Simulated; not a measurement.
# S2Ag2Cu2, r2SCAN: a self-consistent calculation at fixed positions

Program: an electronic-structure code (development build), plane waves with its own PAW datasets. The cell is strained, with displaced atoms. It was generated, and needn't be a real material.

## Input

Lengths are in Å, energies in eV and positions fractional. Keys for the starting density, mixing and convergence are left out.

```yaml
crystal:
  lattice:
    - [2.037775, 3.325668, 0.064331]
    - [1.980433, -3.290712, -0.118294]
    - [0.106198, -0.219095, -7.941862]
  atoms:
    - { symbol: S, position: [0.79107, 0.215069, 0.749161] }
    - { symbol: S, position: [0.17918, 0.799279, 0.266267] }
    - { symbol: Ag, position: [0.035982, 0.002808, 0.012847] }
    - { symbol: Ag, position: [0.006918, 0.991818, 0.495401] }
    - { symbol: Cu, position: [0.489822, 0.541096, 0.738271] }
    - { symbol: Cu, position: [0.522067, 0.477747, 0.224516] }
kpoints:
  mp_grid: { grid: [5, 5, 3], shift: [0.5, 0.5, 0.5] }
magnetization:
  spin_polarized: false
scf:
  occupations: { method: fermi_dirac, width: 0.0808 }
  lower_state_search: "off"
hamiltonian:
  pseudopotentials: { kind: paw }
  xc: r2scan
basis:
  ecutwfc: 500
```

## Result

- Free energy: -30282.4580 eV per cell, -5047.0763 eV per atom (its zero depends on the PAW datasets)
- Energy extrapolated to zero smearing: -30282.4577 eV per cell
- Valence electrons: 88
- k-points at the start of the run: 38
- Spin: not polarised

Electrons near each atom are the smooth valence density's integral over a sphere (radii in Å: S 1.32, Ag 1.40, Cu 1.40). The spheres may overlap, only waves up to 11 Å⁻¹ are summed, and the values aren't ionic charges.

| Atom | Electrons |
|---|---|
| S 1 | 5.59 |
| S 2 | 5.73 |
| Ag 3 | 18.21 |
| Ag 4 | 18.13 |
| Cu 5 | 18.85 |
| Cu 6 | 18.79 |

Long-wave Fourier components of the smooth valence density, as the integral over the cell of the density times exp(-iG·r), in electrons:

| h k l | d, Å | Re | Im |
|---|---|---|---|
| 0 0 1 | 7.931 | 0.94 | -1.74 |
| 0 0 2 | 3.965 | -9.31 | -8.28 |
| 1 0 0 | 3.461 | -1.18 | -2.32 |
| 0 1 0 | 3.405 | -0.99 | 2.16 |
| 1 -1 0 | 3.304 | 50.7 | -4.15 |
| 0 1 1 | 3.189 | -1.74 | -3.29 |
| 1 0 -1 | 3.178 | 0.86 | 0.47 |
| 1 0 1 | 3.166 | -4.37 | -3.88 |
| 1 -1 -1 | 3.112 | 13.3 | -0.31 |
| 0 1 -1 | 3.071 | -0.84 | -0.30 |
| 1 -1 1 | 2.991 | -10.6 | -4.04 |
| 0 1 2 | 2.652 | 47.2 | 4.01 |
| 0 0 3 | 2.643 | -2.99 | -5.08 |
| 1 0 -2 | 2.614 | 46.6 | -9.38 |

This state isn't known to be the ground state.
